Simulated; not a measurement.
# Sr2SbBaO6, r2SCAN: a self-consistent calculation at fixed positions

Program: an electronic-structure code (development build), plane waves with its own PAW datasets. The cell is a known structure type with other elements put in, then strained and with its atoms displaced. It was generated, and needn't be a real material.

## Input

Lengths are in Å, energies in eV and positions fractional. Keys for the starting density, mixing and convergence are left out.

```yaml
crystal:
  lattice:
    - [0.000647, 5.968097, -0.017419]
    - [5.975248, 0.000647, -0.001]
    - [2.988675, 2.997042, -4.364431]
  atoms:
    - { symbol: Sr, position: [0.243394, 0.747848, 0.51124] }
    - { symbol: Sr, position: [0.741982, 0.259634, 0.501809] }
    - { symbol: Sb, position: [0.013371, 0.005989, 0.992583] }
    - { symbol: Ba, position: [0.507207, 0.524734, 0.984239] }
    - { symbol: O, position: [0.764342, 0.752221, 0.459165] }
    - { symbol: O, position: [0.22807, 0.221943, 0.546486] }
    - { symbol: O, position: [0.263168, 0.271951, 0.945733] }
    - { symbol: O, position: [0.25949, 0.797225, 0.955963] }
    - { symbol: O, position: [0.767865, 0.777526, 0.972764] }
    - { symbol: O, position: [0.776532, 0.266174, 0.964839] }
kpoints:
  mp_grid: { grid: [4, 4, 4], shift: [0.0, 0.0, 0.5] }
magnetization:
  spin_polarized: false
scf:
  occupations: { method: gaussian, width: 0.0612 }
  lower_state_search: "off"
hamiltonian:
  pseudopotentials: { kind: paw }
  xc: r2scan
basis:
  ecutwfc: 500
```

## Result

- Free energy: -22989.9781 eV per cell, -2298.9978 eV per atom (its zero depends on the PAW datasets)
- Energy extrapolated to zero smearing: -22989.9691 eV per cell
- Valence electrons: 81
- k-points at the start of the run: 32
- Spin: not polarised

Electrons near each atom are the smooth valence density's integral over a sphere (radii in Å: Sr 1.40, Sb 1.40, Ba 1.40, O 0.95). The spheres may overlap, only waves up to 11 Å⁻¹ are summed, and the values aren't ionic charges.

| Atom | Electrons |
|---|---|
| Sr 1 | 7.91 |
| Sr 2 | 7.91 |
| Sb 3 | 13.86 |
| Ba 4 | 7.91 |
| O 5 | 5.70 |
| O 6 | 5.73 |
| O 7 | 5.71 |
| O 8 | 5.78 |
| O 9 | 5.71 |
| O 10 | 5.67 |

Long-wave Fourier components of the smooth valence density, as its integral over the cell times exp(-iG·r), in electrons:

| h k l | d, Å | Re | Im |
|---|---|---|---|
| 1 0 1 | 4.937 | 9.39 | -0.43 |
| 0 1 1 | 4.928 | 9.14 | 0.75 |
| 0 1 0 | 4.926 | 6.98 | 0.36 |
| 1 0 0 | 4.910 | 7.04 | -0.76 |
| 0 0 1 | 4.355 | 14.3 | 7.22 |
| 1 1 1 | 4.223 | 14.6 | -0.92 |
| 1 -1 0 | 4.222 | 14.7 | -1.66 |
| 1 1 2 | 3.038 | 13.3 | -2.10 |
| 1 -1 1 | 3.037 | 12.8 | 1.49 |
| 1 -1 -1 | 3.026 | 12.6 | 0.36 |
| 1 1 0 | 3.025 | 12.3 | -2.98 |
| 0 2 1 | 2.988 | 12.3 | 1.36 |
| 2 0 1 | 2.984 | 12.3 | -1.03 |
| 1 0 2 | 2.617 | 3.46 | 0.62 |

This state isn't known to be the ground state.
